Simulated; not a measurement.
# Na2PtI6, PBE: a self-consistent calculation at fixed positions

Program: an electronic-structure code (development build), plane waves with its own PAW datasets. The cell is a slab in vacuum. It was generated, and needn't be a real material.

## Input

Lengths are in Å, energies in eV and positions fractional. Keys for the starting density, mixing and convergence are left out.

```yaml
crystal:
  lattice:
    - [7.399403, 0.0, 0.0]
    - [3.778122, -6.634188, 0.0]
    - [0.0, 0.0, 18.413328]
  atoms:
    - { symbol: Na, position: [0.311014, 0.288816, 0.040677] }
    - { symbol: Na, position: [0.950392, 0.947587, 0.208849] }
    - { symbol: Pt, position: [0.27482, 0.276754, 0.296589] }
    - { symbol: I, position: [0.800955, 0.275302, 0.041482] }
    - { symbol: I, position: [0.453864, 0.436987, 0.217133] }
    - { symbol: I, position: [0.452141, 0.954978, 0.214365] }
    - { symbol: I, position: [0.802166, 0.792766, 0.041849] }
    - { symbol: I, position: [0.279436, 0.793775, 0.037295] }
    - { symbol: I, position: [0.968487, 0.44375, 0.215858] }
kpoints:
  mp_grid: { grid: [3, 3, 1], shift: [0.0, 0.0, 0.0] }
magnetization:
  spin_polarized: false
scf:
  occupations: { method: fermi_dirac }
  lower_state_search: "off"
hamiltonian:
  pseudopotentials: { kind: paw }
  xc: pbe
basis:
  ecutwfc: 420
```

## Result

- Free energy: -60574.6475 eV per cell, -6730.5164 eV per atom (its zero depends on the PAW datasets)
- Energy extrapolated to zero smearing: -60574.5377 eV per cell
- Valence electrons: 138
- k-points at the start of the run: 5
- Spin: not polarised

Electrons near each atom are the smooth valence density's integral over a sphere (radii in Å: Na 1.40, Pt 1.40, I 1.40). The spheres may overlap, only waves up to 11 Å⁻¹ are summed, and the values aren't ionic charges.

| Atom | Electrons |
|---|---|
| Na 1 | 8.05 |
| Na 2 | 8.05 |
| Pt 3 | 16.92 |
| I 4 | 14.99 |
| I 5 | 15.04 |
| I 6 | 15.05 |
| I 7 | 14.98 |
| I 8 | 14.97 |
| I 9 | 15.11 |

Long-wave Fourier components of the smooth valence density, as its integral over the cell times exp(-iG·r), in electrons:

| h k l | d, Å | Re | Im |
|---|---|---|---|
| 0 0 1 | 18.413 | 65.1 | -89.3 |
| 0 0 2 | 9.207 | -15.6 | -42.1 |
| 0 1 0 | 6.634 | -4.87 | -13.6 |
| 1 1 0 | 6.495 | -14.4 | 2.76 |
| 1 0 0 | 6.430 | -5.04 | -12.7 |
| 0 1 1 | 6.241 | -14.0 | 17.4 |
| 0 1 -1 | 6.241 | 21.5 | 2.41 |
| 0 0 3 | 6.138 | 17.8 | 15.1 |
| 1 1 1 | 6.125 | 13.6 | 17.5 |
| 1 1 -1 | 6.125 | 7.36 | -21.8 |
| 1 0 1 | 6.070 | -12.8 | 17.2 |
| 1 0 -1 | 6.070 | 19.4 | 2.27 |
| 0 1 2 | 5.382 | 19.9 | 19.7 |
| 0 1 -2 | 5.382 | 1.46 | 23.4 |

This state isn't known to be the ground state.
